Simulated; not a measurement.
# LaB6, r2SCAN: a self-consistent calculation at fixed positions

Program: an electronic-structure code (development build), plane waves with its own PAW datasets. The cell is a known structure type with other elements put in, then strained and with its atoms displaced. It was generated, and needn't be a real material.

## Input

Lengths are in Å, energies in eV and positions fractional. Keys for the starting density, mixing and convergence are left out.

```yaml
crystal:
  lattice:
    - [4.203133, 0.000166, 0.025985]
    - [0.000166, 4.184128, 0.013788]
    - [0.025985, 0.013788, 4.132894]
  atoms:
    - { symbol: La, position: [0.0081, 0.998738, 0.001978] }
    - { symbol: B, position: [0.210328, 0.494886, 0.514169] }
    - { symbol: B, position: [0.50778, 0.200596, 0.489033] }
    - { symbol: B, position: [0.791111, 0.500751, 0.505289] }
    - { symbol: B, position: [0.505489, 0.788097, 0.495259] }
    - { symbol: B, position: [0.507982, 0.497353, 0.203328] }
    - { symbol: B, position: [0.497031, 0.492196, 0.803269] }
kpoints:
  mp_grid: { grid: [4, 4, 4], shift: [0.5, 0.5, 0.5] }
magnetization:
  spin_polarized: false
scf:
  occupations: { method: fermi_dirac }
  lower_state_search: "off"
hamiltonian:
  pseudopotentials: { kind: paw }
  xc: r2scan
basis:
  ecutwfc: 500
```

## Result

- Free energy: -7208.2273 eV per cell, -1029.7468 eV per atom (its zero depends on the PAW datasets)
- Energy extrapolated to zero smearing: -7208.2028 eV per cell
- Valence electrons: 29
- k-points at the start of the run: 32
- Spin: not polarised

Electrons near each atom are the smooth valence density's integral over a sphere (radii in Å: La 1.40, B 1.15). The spheres may overlap, only waves up to 11 Å⁻¹ are summed, and the values aren't ionic charges.

| Atom | Electrons |
|---|---|
| La 1 | 8.17 |
| B 2 | 3.54 |
| B 3 | 3.58 |
| B 4 | 3.61 |
| B 5 | 3.62 |
| B 6 | 3.68 |
| B 7 | 3.64 |

Long-wave Fourier components of the smooth valence density, as its integral over the cell times exp(-iG·r), in electrons:

| h k l | d, Å | Re | Im |
|---|---|---|---|
| 1 0 0 | 4.203 | -0.99 | -0.09 |
| 0 1 0 | 4.184 | -0.91 | -0.10 |
| 0 0 1 | 4.133 | -0.75 | -0.06 |
| 1 0 1 | 2.965 | 5.26 | -0.15 |
| 1 1 0 | 2.965 | 5.18 | -0.13 |
| 1 -1 0 | 2.965 | 5.24 | -0.29 |
| 0 1 1 | 2.950 | 4.96 | -0.25 |
| 0 1 -1 | 2.930 | 4.90 | 0.24 |
| 1 0 -1 | 2.929 | 4.78 | -0.47 |
| 1 1 1 | 2.425 | 4.14 | -0.14 |
| 1 -1 1 | 2.414 | 4.02 | -0.27 |
| 1 -1 -1 | 2.405 | 4.24 | -0.18 |
| 1 1 -1 | 2.394 | 4.22 | -0.02 |
| 2 0 0 | 2.101 | 3.11 | -0.32 |

This state isn't known to be the ground state.
